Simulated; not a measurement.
# Y6Sb, PBE: a self-consistent calculation at fixed positions

Program: an electronic-structure code (development build), plane waves with its own PAW datasets. The system is an isolated atom, molecule or cluster in a periodic box.

## Input

Lengths are in Å, energies in eV and positions fractional. Keys for the starting density, mixing and convergence are left out.

```yaml
crystal:
  lattice:
    - [11.719617, 0.0, 0.0]
    - [0.0, 12.551323, 0.0]
    - [0.0, 0.0, 12.378241]
  atoms:
    - { symbol: "Y", position: [0.676861301, 0.38652293, 0.623171129], spin: 0.143 }
    - { symbol: "Y", position: [0.368217492, 0.532998854, 0.701269701], spin: 0.143 }
    - { symbol: "Y", position: [0.620301319, 0.705496677, 0.537451035], spin: 0.143 }
    - { symbol: "Y", position: [0.381988525, 0.294503323, 0.464751533], spin: 0.143 }
    - { symbol: "Y", position: [0.633518377, 0.469966025, 0.298730299], spin: 0.143 }
    - { symbol: "Y", position: [0.323138699, 0.613067008, 0.376642359], spin: 0.143 }
    - { symbol: Sb, position: [0.498528275, 0.50039155, 0.503037027], spin: 0.143 }
kpoints:
  mp_grid: { grid: [1, 1, 1], shift: [0.0, 0.0, 0.0] }
magnetization:
  spin_polarized: true
scf:
  occupations: { method: gaussian, width: 0.0165 }
hamiltonian:
  pseudopotentials: { kind: paw }
  xc: pbe
basis:
  ecutwfc: 420
```

## Result

- Free energy: -29561.9933 eV per cell, -4223.1419 eV per atom (its zero depends on the PAW datasets)
- Energy extrapolated to zero smearing: -29561.9933 eV per cell
- Valence electrons: 81
- k-points at the start of the run: 1
- Spin: collinear
- Total spin moment of the cell: about 3.0 μB

Electrons near each atom are the smooth valence density's integral over a sphere (radii in Å: Y 1.40, Sb 1.40). The spheres may overlap, only waves up to 11 Å⁻¹ are summed, and the values aren't ionic charges. The spin moments are the program's own, from other spheres that don't overlap.

| Atom | Electrons | Spin moment, μB |
|---|---|---|
| Y 1 | 8.70 | 0.19 |
| Y 2 | 8.71 | 0.20 |
| Y 3 | 8.69 | 0.17 |
| Y 4 | 8.70 | 0.24 |
| Y 5 | 8.68 | 0.10 |
| Y 6 | 8.71 | 0.23 |
| Sb 7 | 13.41 | 0.02 |

Long-wave Fourier components of the smooth valence density, as its integral over the cell times exp(-iG·r), in electrons:

| h k l | d, Å | Re | Im |
|---|---|---|---|
| 0 1 0 | 12.551 | -56.3 | 0.21 |
| 0 0 1 | 12.378 | -55.7 | 0.41 |
| 1 0 0 | 11.720 | -52.7 | 0.08 |
| 0 1 1 | 8.813 | 36.9 | -0.29 |
| 0 1 -1 | 8.813 | 35.0 | 0.19 |
| 1 1 0 | 8.566 | 38.8 | -0.05 |
| 1 -1 0 | 8.566 | 36.0 | 0.09 |
| 1 0 1 | 8.510 | 36.6 | -0.41 |
| 1 0 -1 | 8.510 | 39.3 | 0.41 |
| 1 1 1 | 7.044 | -23.9 | 0.23 |
| 1 1 -1 | 7.044 | -20.7 | -0.44 |
| 1 -1 1 | 7.044 | -32.8 | 0.27 |
| 1 -1 -1 | 7.044 | -23.9 | -0.30 |
| 0 2 0 | 6.276 | 17.2 | -0.39 |

This state isn't known to be the ground state.
